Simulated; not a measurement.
# CoF3, r2SCAN +U: a self-consistent calculation at fixed positions

Program: an electronic-structure code (development build), plane waves with its own PAW datasets. The cell is a known structure type with other elements put in, at an estimated volume. It was generated, and needn't be a real material.

## Input

Lengths are in Å, energies in eV and positions fractional. Keys for the starting density, mixing and convergence are left out.

```yaml
crystal:
  lattice:
    - [3.80744802, 0.0, 0.0]
    - [0.0, 3.80744802, 0.0]
    - [0.0, 0.0, 3.80744802]
  symmetry: { detect: false, time_reversal: true }
  atoms:
    - { symbol: Co, position: [0.0, 0.0, 0.0], spin: 4.0 }
    - { symbol: F, position: [0.5, 0.0, 0.0] }
    - { symbol: F, position: [0.0, 0.5, 0.0] }
    - { symbol: F, position: [0.0, 0.0, 0.5] }
kpoints:
  mp_grid: { grid: [5, 5, 5], shift: [0.0, 0.0, 0.0] }
magnetization:
  spin_polarized: true
scf:
  occupations: { method: fermi_dirac }
hamiltonian:
  pseudopotentials: { kind: paw }
  xc: r2scan
  hubbard:
    projectors: all-electron-ortho-atomic
    sites: [{ species: Co, l: d, u_eff: 3.32 }]
basis:
  ecutwfc: 500
```

## Result

- Free energy: -7559.3573 eV per cell, -1889.8393 eV per atom (its zero depends on the PAW datasets)
- Energy extrapolated to zero smearing: -7559.3572 eV per cell
- Valence electrons: 38
- k-points at the start of the run: 63
- Spin: collinear
- Total spin moment of the cell: about 4.0 μB

Electrons near each atom are the smooth valence density's integral over a sphere (radii in Å: Co 1.39, F 0.96). The spheres may overlap, only waves up to 11 Å⁻¹ are summed, and the values aren't ionic charges. The spin moments are the program's own, from other spheres that don't overlap.

| Atom | Electrons | Spin moment, μB |
|---|---|---|
| Co 1 | 17.00 | 3.25 |
| F 2 | 6.78 | 0.16 |
| F 3 | 6.77 | 0.19 |
| F 4 | 6.77 | 0.19 |

Eigenvalues of the Hubbard occupation matrices (spin up; spin down):

- Co 1 3d: 0.99 0.99 0.99 0.99 1.00; 0.10 0.12 0.19 0.21 1.00

Long-wave Fourier components of the smooth valence density, as the integral over the cell of the density times exp(-iG·r), in electrons:

| h k l | d, Å | Re | Im |
|---|---|---|---|
| 0 0 1 | 3.807 | 19.4 | 0.00 |
| 0 1 0 | 3.807 | 19.4 | 0.00 |
| 1 0 0 | 3.807 | 19.3 | 0.00 |
| 0 1 1 | 2.692 | 6.24 | 0.00 |
| 0 1 -1 | 2.692 | 6.41 | 0.00 |
| 1 0 1 | 2.692 | 6.29 | 0.00 |
| 1 0 -1 | 2.692 | 6.29 | 0.00 |
| 1 1 0 | 2.692 | 6.29 | 0.00 |
| 1 -1 0 | 2.692 | 6.29 | 0.00 |
| 1 1 1 | 2.198 | -3.10 | 0.00 |
| 1 1 -1 | 2.198 | -3.00 | 0.00 |
| 1 -1 1 | 2.198 | -3.00 | 0.00 |
| 1 -1 -1 | 2.198 | -3.10 | 0.00 |
| 0 0 2 | 1.904 | 20.5 | 0.00 |

This state isn't known to be the ground state.
